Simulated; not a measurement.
# Ge4As12Li8, a composed functional: a self-consistent calculation at fixed positions

Program: an electronic-structure code (development build), plane waves with its own PAW datasets. The cell is a crystal's, with a point defect. It was generated, and needn't be a real material.

## Input

Lengths are in Å, energies in eV and positions fractional. Keys for the starting density, mixing and convergence are left out.

```yaml
crystal:
  lattice:
    - [2.132963, 3.357132, 6.226438]
    - [5.960667, -3.287615, -0.058916]
    - [3.90359, 6.637441, -6.231919]
  atoms:
    - { symbol: Ge, position: [0.155437, 0.332207, 0.999656] }
    - { symbol: Ge, position: [0.666593, 0.834255, 0.485792] }
    - { symbol: Ge, position: [0.495495, 0.97608, 0.83911] }
    - { symbol: Ge, position: [0.001558, 0.479543, 0.331941] }
    - { symbol: As, position: [0.218126, 0.98016, 0.940913] }
    - { symbol: As, position: [0.721604, 0.47837, 0.453631] }
    - { symbol: As, position: [0.39888, 0.820968, 0.630462] }
    - { symbol: As, position: [0.890928, 0.334461, 0.129829] }
    - { symbol: Li, position: [0.409621, 0.477903, 0.135354] }
    - { symbol: As, position: [0.912093, 0.954925, 0.625194] }
    - { symbol: As, position: [0.074416, 0.808345, 0.279873] }
    - { symbol: As, position: [0.568557, 0.309195, 0.788021] }
    - { symbol: As, position: [0.046922, 0.491028, 0.790338] }
    - { symbol: As, position: [0.532109, 0.974656, 0.287206] }
    - { symbol: As, position: [0.225669, 0.308584, 0.461769] }
    - { symbol: As, position: [0.710346, 0.817954, 0.95809] }
    - { symbol: Li, position: [0.344498, 0.795459, 0.164159] }
    - { symbol: Li, position: [0.833592, 0.299975, 0.665947] }
    - { symbol: Li, position: [0.142589, 0.984844, 0.481459] }
    - { symbol: Li, position: [0.615115, 0.468575, 0.997615] }
    - { symbol: Li, position: [0.457474, 0.287058, 0.339465] }
    - { symbol: Li, position: [0.9176, 0.805463, 0.827911] }
    - { symbol: Li, position: [0.288928, 0.484654, 0.682644] }
    - { symbol: As, position: [0.794161, 0.991613, 0.177186] }
kpoints:
  mp_grid: { grid: [3, 3, 2], shift: [0.0, 0.0, 0.5] }
magnetization:
  spin_polarized: false
scf:
  occupations: { method: gaussian, width: 0.052 }
  lower_state_search: "off"
hamiltonian:
  pseudopotentials: { kind: paw }
  xc: { exchange: r2scan, correlation: pbesol }
basis:
  ecutwfc: 500
```

## Result

- Free energy: -77317.6747 eV per cell, -3221.5698 eV per atom (its zero depends on the PAW datasets)
- Energy extrapolated to zero smearing: -77317.6633 eV per cell
- Valence electrons: 260
- k-points at the start of the run: 9
- Spin: not polarised

Electrons near each atom are the smooth valence density's integral over a sphere (radii in Å: Ge 1.40, As 1.40, Li 1.40). The spheres may overlap, only waves up to 11 Å⁻¹ are summed, and the values aren't ionic charges.

| Atom | Electrons |
|---|---|
| Ge 1 | 13.02 |
| Ge 2 | 13.16 |
| Ge 3 | 13.45 |
| Ge 4 | 13.29 |
| As 5 | 14.05 |
| As 6 | 14.07 |
| As 7 | 14.05 |
| As 8 | 14.20 |
| Li 9 | 2.54 |
| As 10 | 14.08 |
| As 11 | 14.13 |
| As 12 | 14.03 |
| As 13 | 14.09 |
| As 14 | 14.42 |
| As 15 | 14.20 |
| As 16 | 14.42 |
| Li 17 | 3.13 |
| Li 18 | 3.09 |
| Li 19 | 3.22 |
| Li 20 | 2.93 |
| Li 21 | 3.21 |
| Li 22 | 3.49 |
| Li 23 | 3.15 |
| As 24 | 14.13 |

Long-wave Fourier components of the smooth valence density, as its integral over the cell times exp(-iG·r), in electrons:

| h k l | d, Å | Re | Im |
|---|---|---|---|
| 0 0 1 | 9.839 | -2.28 | -2.36 |
| 1 0 0 | 7.339 | 11.0 | 15.5 |
| 0 1 0 | 6.802 | 21.5 | 5.23 |
| 1 0 -1 | 6.229 | -6.66 | 17.2 |
| 0 1 1 | 5.676 | 9.64 | -10.8 |
| 1 0 1 | 5.588 | 17.6 | -27.4 |
| 0 1 -1 | 5.518 | 12.2 | -14.7 |
| 1 1 0 | 5.063 | -47.1 | -3.88 |
| 0 0 2 | 4.920 | -2.09 | 22.0 |
| 1 -1 0 | 4.918 | -18.6 | 18.8 |
| 1 1 -1 | 4.607 | -5.85 | -5.48 |
| 1 -1 -1 | 4.580 | -14.5 | -1.84 |
| 1 1 1 | 4.404 | -2.38 | 2.73 |
| 1 0 -2 | 4.318 | -15.8 | 9.41 |

This state isn't known to be the ground state.
